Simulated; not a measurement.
# NaCoZr2Se10S, a composed functional: a self-consistent calculation at fixed positions

Program: an electronic-structure code (development build), plane waves with its own PAW datasets. The cell is a crystal's, with a point defect. It was generated, and needn't be a real material.

## Input

Lengths are in Å, energies in eV and positions fractional. Keys for the starting density, mixing and convergence are left out.

```yaml
crystal:
  lattice:
    - [5.454574, 4.066254, 0.014559]
    - [5.439961, -4.046544, -0.047363]
    - [4.145577, -0.056572, -8.394633]
  atoms:
    - { symbol: Na, position: [0.010426, 0.997944, 0.99613] }
    - { symbol: Co, position: [0.983544, 0.988589, 0.512864] }
    - { symbol: Zr, position: [0.516871, 0.509502, 0.768651] }
    - { symbol: Zr, position: [0.489154, 0.500109, 0.241899] }
    - { symbol: Se, position: [0.499642, 0.506903, 0.499728] }
    - { symbol: Se, position: [0.32959, 0.682589, 0.992854] }
    - { symbol: Se, position: [0.661156, 0.323948, 0.002728] }
    - { symbol: Se, position: [0.23579, 0.254921, 0.347812] }
    - { symbol: Se, position: [0.759203, 0.748653, 0.654159] }
    - { symbol: S, position: [0.255803, 0.25452, 0.875612] }
    - { symbol: Se, position: [0.744383, 0.724073, 0.114023] }
    - { symbol: Se, position: [0.2305, 0.820687, 0.681979] }
    - { symbol: Se, position: [0.193343, 0.776368, 0.311912] }
    - { symbol: Se, position: [0.77347, 0.182581, 0.318925] }
    - { symbol: Se, position: [0.803753, 0.220896, 0.688325] }
kpoints:
  mp_grid: { grid: [3, 3, 2], shift: [0.0, 0.0, 0.0] }
magnetization:
  spin_polarized: false
scf:
  occupations: { method: fermi_dirac }
  lower_state_search: "off"
hamiltonian:
  pseudopotentials: { kind: paw }
  xc: { exchange: r2scan, correlation: pbe }
total_charge: 2
basis:
  ecutwfc: 500
```

## Result

- Free energy: -70704.4482 eV per cell, -4713.6299 eV per atom (its zero depends on the PAW datasets)
- Energy extrapolated to zero smearing: -70704.1948 eV per cell
- Valence electrons: 214
- k-points at the start of the run: 10
- Spin: not polarised

Electrons near each atom are the smooth valence density's integral over a sphere (radii in Å: Na 1.40, Co 1.39, Zr 1.40, Se 1.40, S 1.32). The spheres may overlap, only waves up to 11 Å⁻¹ are summed, and the values aren't ionic charges.

| Atom | Electrons |
|---|---|
| Na 1 | 8.47 |
| Co 2 | 16.62 |
| Zr 3 | 10.51 |
| Zr 4 | 10.59 |
| Se 5 | 14.90 |
| Se 6 | 14.98 |
| Se 7 | 15.00 |
| Se 8 | 14.83 |
| Se 9 | 15.00 |
| S 10 | 5.03 |
| Se 11 | 14.92 |
| Se 12 | 14.85 |
| Se 13 | 14.91 |
| Se 14 | 14.84 |
| Se 15 | 14.88 |

Long-wave Fourier components of the smooth valence density, as its integral over the cell times exp(-iG·r), in electrons:

| h k l | d, Å | Re | Im |
|---|---|---|---|
| 0 0 1 | 8.381 | -16.7 | -4.09 |
| 1 0 0 | 6.268 | -9.82 | 10.5 |
| 0 1 0 | 6.206 | -8.63 | 11.8 |
| 0 1 1 | 5.888 | -25.0 | 9.62 |
| 1 0 1 | 5.848 | -26.6 | 5.62 |
| 1 1 1 | 5.385 | -0.22 | 2.98 |
| 1 1 0 | 4.877 | 87.7 | -1.67 |
| 1 0 -1 | 4.466 | -4.85 | 4.10 |
| 0 1 -1 | 4.404 | -5.07 | 2.53 |
| 1 1 2 | 4.249 | 7.60 | 10.9 |
| 0 0 2 | 4.191 | 2.05 | -8.75 |
| 0 1 2 | 4.076 | 41.6 | 0.82 |
| 1 -1 0 | 4.056 | 33.7 | -1.01 |
| 1 0 2 | 4.033 | 41.0 | -0.42 |

This state isn't known to be the ground state.
